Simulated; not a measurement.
# Ti2Na2S4, r2SCAN: a self-consistent calculation at fixed positions

Program: an electronic-structure code (development build), plane waves with its own PAW datasets. The cell is strained, with displaced atoms. It was generated, and needn't be a real material.

## Input

Lengths are in Å, energies in eV and positions fractional. Keys for the starting density, mixing and convergence are left out.

```yaml
crystal:
  lattice:
    - [5.107406, 2.945684, -0.023455]
    - [-1.71298, 2.963891, 0.022866]
    - [-1.753524, 1.016764, 6.778034]
  atoms:
    - { symbol: Ti, position: [0.989635, 0.966383, 0.022183] }
    - { symbol: Ti, position: [0.495875, 0.531474, 0.979282] }
    - { symbol: Na, position: [0.256791, 0.262834, 0.480938] }
    - { symbol: Na, position: [0.73679, 0.734417, 0.481729] }
    - { symbol: S, position: [0.135463, 0.591128, 0.806718] }
    - { symbol: S, position: [0.623336, 0.09257, 0.832777] }
    - { symbol: S, position: [0.343297, 0.912476, 0.232352] }
    - { symbol: S, position: [0.853298, 0.444681, 0.159557] }
kpoints:
  mp_grid: { grid: [3, 5, 3], shift: [0.5, 0.5, 0.0] }
magnetization:
  spin_polarized: true
scf:
  occupations: { method: cold, width: 0.1174 }
hamiltonian:
  pseudopotentials: { kind: paw }
  xc: r2scan
basis:
  ecutwfc: 500
```

## Result

- Free energy: -11618.5597 eV per cell, -1452.3200 eV per atom (its zero depends on the PAW datasets)
- Energy extrapolated to zero smearing: -11618.5583 eV per cell
- Valence electrons: 66
- k-points at the start of the run: 23
- Spin: collinear
- Total spin moment of the cell: about 1.6 μB

Electrons near each atom are the smooth valence density's integral over a sphere (radii in Å: Ti 1.40, Na 1.40, S 1.32). The spheres may overlap, only waves up to 11 Å⁻¹ are summed, and the values aren't ionic charges. The spin moments are the program's own, from other spheres that don't overlap.

| Atom | Electrons | Spin moment, μB |
|---|---|---|
| Ti 1 | 11.66 | 0.42 |
| Ti 2 | 11.60 | 0.53 |
| Na 3 | 8.42 | 0.00 |
| Na 4 | 8.27 | 0.01 |
| S 5 | 5.55 | 0.00 |
| S 6 | 5.80 | 0.00 |
| S 7 | 5.53 | 0.01 |
| S 8 | 5.91 | 0.00 |

Long-wave Fourier components of the smooth valence density, as the integral over the cell of the density times exp(-iG·r), in electrons:

| h k l | d, Å | Re | Im |
|---|---|---|---|
| 0 0 1 | 6.762 | 12.4 | -2.21 |
| 1 0 0 | 5.828 | -1.07 | -0.17 |
| 1 0 -1 | 4.788 | 1.77 | 4.55 |
| 1 0 1 | 4.117 | 1.29 | 0.02 |
| 0 0 2 | 3.381 | 20.1 | 4.41 |
| 0 1 1 | 3.329 | 0.91 | 0.21 |
| 0 1 0 | 3.308 | -1.56 | 3.82 |
| 1 0 -2 | 3.138 | -2.00 | 8.38 |
| 1 -1 -1 | 2.937 | 1.05 | 1.99 |
| 1 1 0 | 2.925 | -0.89 | 0.39 |
| 2 0 0 | 2.914 | -0.79 | 0.53 |
| 1 1 1 | 2.847 | 17.1 | 3.01 |
| 2 0 -1 | 2.837 | 17.4 | -1.49 |
| 1 -1 0 | 2.831 | 17.7 | -0.55 |

This state isn't known to be the ground state.
